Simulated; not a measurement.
# SY, a composed functional: a self-consistent calculation at fixed positions

Program: an electronic-structure code (development build), plane waves with its own PAW datasets. The cell is a known structure type with other elements put in, then strained and with its atoms displaced. It was generated, and needn't be a real material.

## Input

Lengths are in Å, energies in eV and positions fractional. Keys for the starting density, mixing and convergence are left out.

```yaml
crystal:
  lattice:
    - [3.55528, 0.015354, -0.009858]
    - [0.015354, 3.520424, -0.004965]
    - [-0.009858, -0.004965, 3.511652]
  atoms:
    - { symbol: S, position: [0.470826, 0.499044, 0.503981] }
    - { symbol: "Y", position: [0.991634, 0.006631, 0.995889] }
kpoints:
  mp_grid: { grid: [5, 5, 5], shift: [0.0, 0.0, 0.0] }
magnetization:
  spin_polarized: false
scf:
  occupations: { method: fermi_dirac }
  lower_state_search: "off"
hamiltonian:
  pseudopotentials: { kind: paw }
  xc:
    exchange: { pbe: { weight: 1.0, kappa: 0.603, mu: 0.1642 } }
    correlation: lyp
basis:
  ecutwfc: 420
```

## Result

- Free energy: -4704.5103 eV per cell, -2352.2551 eV per atom (its zero depends on the PAW datasets)
- Energy extrapolated to zero smearing: -4704.4853 eV per cell
- Valence electrons: 17
- k-points at the start of the run: 63
- Spin: not polarised

Electrons near each atom are the smooth valence density's integral over a sphere (radii in Å: S 1.32, Y 1.40). The spheres may overlap, only waves up to 11 Å⁻¹ are summed, and the values aren't ionic charges.

| Atom | Electrons |
|---|---|
| S 1 | 5.34 |
| Y 2 | 8.88 |

Long-wave Fourier components of the smooth valence density, as its integral over the cell times exp(-iG·r), in electrons:

| h k l | d, Å | Re | Im |
|---|---|---|---|
| 1 0 0 | 3.555 | 2.88 | -0.32 |
| 0 1 0 | 3.520 | 2.80 | -0.28 |
| 0 0 1 | 3.512 | 2.80 | 0.25 |
| 1 1 0 | 2.512 | 5.97 | 0.39 |
| 1 0 -1 | 2.505 | 5.93 | 0.48 |
| 1 0 1 | 2.491 | 5.87 | 0.60 |
| 1 -1 0 | 2.491 | 5.86 | 0.70 |
| 0 1 -1 | 2.490 | 5.88 | -0.22 |
| 0 1 1 | 2.483 | 5.86 | -0.10 |
| 1 1 -1 | 2.049 | 2.13 | -0.21 |
| 1 1 1 | 2.038 | 2.11 | -0.02 |
| 1 -1 -1 | 2.033 | 2.10 | 0.04 |
| 1 -1 1 | 2.030 | 2.08 | 0.23 |
| 2 0 0 | 1.778 | 2.54 | 0.36 |

This state isn't known to be the ground state.
